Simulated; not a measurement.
# C3NH5, LC-ωPBE: a self-consistent calculation at fixed positions

Program: an electronic-structure code (development build), plane waves with its own PAW datasets. The system is an isolated atom, molecule or cluster in a periodic box.

## Input

Lengths are in Å, energies in eV and positions fractional. Keys for the starting density, mixing and convergence are left out.

```yaml
crystal:
  lattice:
    - [11.790058, 0.0, 0.0]
    - [0.0, 9.824927, 0.0]
    - [0.0, 0.0, 12.204232]
  atoms:
    - { symbol: C, position: [0.490240642, 0.458942908, 0.424200031] }
    - { symbol: "N", position: [0.611082697, 0.407198247, 0.408508302] }
    - { symbol: C, position: [0.461047124, 0.505515755, 0.519428215] }
    - { symbol: C, position: [0.431404408, 0.562513492, 0.614602705] }
    - { symbol: H, position: [0.430399922, 0.449029445, 0.360248508] }
    - { symbol: H, position: [0.660672318, 0.479172062, 0.440820383] }
    - { symbol: H, position: [0.623127357, 0.407336532, 0.327811948] }
    - { symbol: H, position: [0.339327682, 0.574017002, 0.627785784] }
    - { symbol: H, position: [0.489475887, 0.592801753, 0.672188052] }
kpoints:
  mp_grid: { grid: [1, 1, 1], shift: [0, 0, 0] }
magnetization:
  spin_polarized: false
scf:
  occupations: { method: fermi_dirac }
hamiltonian:
  pseudopotentials: { kind: paw }
  xc: lc_wpbe
basis:
  ecutwfc: 420
```

## Result

- Free energy: -1215.1274 eV per cell, -135.0142 eV per atom (its zero depends on the PAW datasets)
- Valence electrons: 22
- k-points at the start of the run: 1
- Spin: not polarised

Electrons near each atom are the smooth valence density's integral over a sphere (radii in Å: C 1.06, N 1.02, H 0.66). The spheres may overlap, only waves up to 11 Å⁻¹ are summed, and the values aren't ionic charges.

| Atom | Electrons |
|---|---|
| C 1 | 4.69 |
| N 2 | 5.43 |
| C 3 | 4.56 |
| C 4 | 4.63 |
| H 5 | 0.90 |
| H 6 | 1.00 |
| H 7 | 1.01 |
| H 8 | 0.84 |
| H 9 | 0.94 |

Long-wave Fourier components of the smooth valence density, as its integral over the cell times exp(-iG·r), in electrons:

| h k l | d, Å | Re | Im |
|---|---|---|---|
| 0 0 1 | 12.204 | -17.5 | -1.72 |
| 1 0 0 | 11.790 | -18.5 | 0.54 |
| 0 1 0 | 9.825 | -19.1 | -2.14 |
| 1 0 1 | 8.479 | 18.6 | 0.66 |
| 1 0 -1 | 8.479 | 10.9 | -1.72 |
| 0 1 1 | 7.653 | 11.1 | 3.34 |
| 0 1 -1 | 7.653 | 19.5 | 0.56 |
| 1 1 0 | 7.548 | 19.2 | 1.39 |
| 1 -1 0 | 7.548 | 13.1 | -1.62 |
| 1 1 1 | 6.419 | -15.1 | -2.72 |
| 1 1 -1 | 6.419 | -15.4 | 0.22 |
| 1 -1 1 | 6.419 | -17.3 | 1.11 |
| 1 -1 -1 | 6.419 | -4.12 | 2.10 |
| 0 0 2 | 6.102 | 7.38 | 3.24 |

This state isn't known to be the ground state.
